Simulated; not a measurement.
# WCu2S4, r2SCAN: a self-consistent calculation at fixed positions

Program: an electronic-structure code (development build), plane waves with its own PAW datasets. The cell matches entry 7117863 of the Crystallography Open Database, at 1.018 times its volume per atom.

## Input

Lengths are in Å, energies in eV and positions fractional. Keys for the starting density, mixing and convergence are left out.

```yaml
crystal:
  lattice:
    - [-2.73829535, 2.73829535, 5.06422784]
    - [2.73829535, -2.73829535, 5.06422784]
    - [2.73829535, 2.73829535, -5.06422784]
  atoms:
    - { symbol: W, position: [0.0, 0.0, 0.0] }
    - { symbol: Cu, position: [0.0, 0.5, 0.5] }
    - { symbol: Cu, position: [0.5, 0.0, 0.5] }
    - { symbol: S, position: [0.357, 0.357, 0.4762] }
    - { symbol: S, position: [0.643, 0.1192, 0.0] }
    - { symbol: S, position: [0.8808, 0.8808, 0.5238] }
    - { symbol: S, position: [0.1192, 0.643, 0.0] }
kpoints:
  mp_grid: { grid: [4, 4, 5], shift: [0.5, 0.5, 0.5] }
magnetization:
  spin_polarized: true
scf:
  occupations: { method: fermi_dirac }
hamiltonian:
  pseudopotentials: { kind: paw }
  xc: r2scan
basis:
  ecutwfc: 500
```

## Result

- Free energy: -27286.7476 eV per cell, -3898.1068 eV per atom (its zero depends on the PAW datasets)
- Energy extrapolated to zero smearing: -27286.7475 eV per cell
- Valence electrons: 76
- k-points at the start of the run: 26
- Spin: collinear, with every site's spin moment under 0.01 μB

Electrons near each atom are the smooth valence density's integral over a sphere (radii in Å: W 1.40, Cu 1.40, S 1.32). The spheres may overlap, only waves up to 11 Å⁻¹ are summed, and the values aren't ionic charges.

| Atom | Electrons |
|---|---|
| W 1 | 13.03 |
| Cu 2 | 18.92 |
| Cu 3 | 18.92 |
| S 4 | 5.55 |
| S 5 | 5.55 |
| S 6 | 5.55 |
| S 7 | 5.55 |

Long-wave Fourier components of the smooth valence density, as its integral over the cell times exp(-iG·r), in electrons:

| h k l | d, Å | Re | Im |
|---|---|---|---|
| 1 1 -1 | 5.064 | 46.3 | 0.00 |
| 0 1 0 | 4.817 | 11.5 | 0.00 |
| 0 1 -1 | 4.817 | 11.5 | 0.00 |
| 1 0 0 | 4.817 | 11.5 | 0.00 |
| 1 0 -1 | 4.817 | 11.5 | 0.00 |
| 0 0 1 | 3.873 | -22.6 | 0.00 |
| 1 -1 0 | 3.873 | -22.6 | 0.00 |
| 0 2 -1 | 3.076 | -21.9 | -10.8 |
| 1 1 0 | 3.076 | -21.9 | 10.8 |
| 1 1 -2 | 3.076 | -21.9 | 10.8 |
| 2 0 -1 | 3.076 | -21.9 | -10.8 |
| 1 2 -2 | 2.874 | 6.43 | 0.00 |
| 1 2 -1 | 2.874 | 6.43 | 0.00 |
| 2 1 -2 | 2.874 | 6.43 | 0.00 |

This state isn't known to be the ground state.
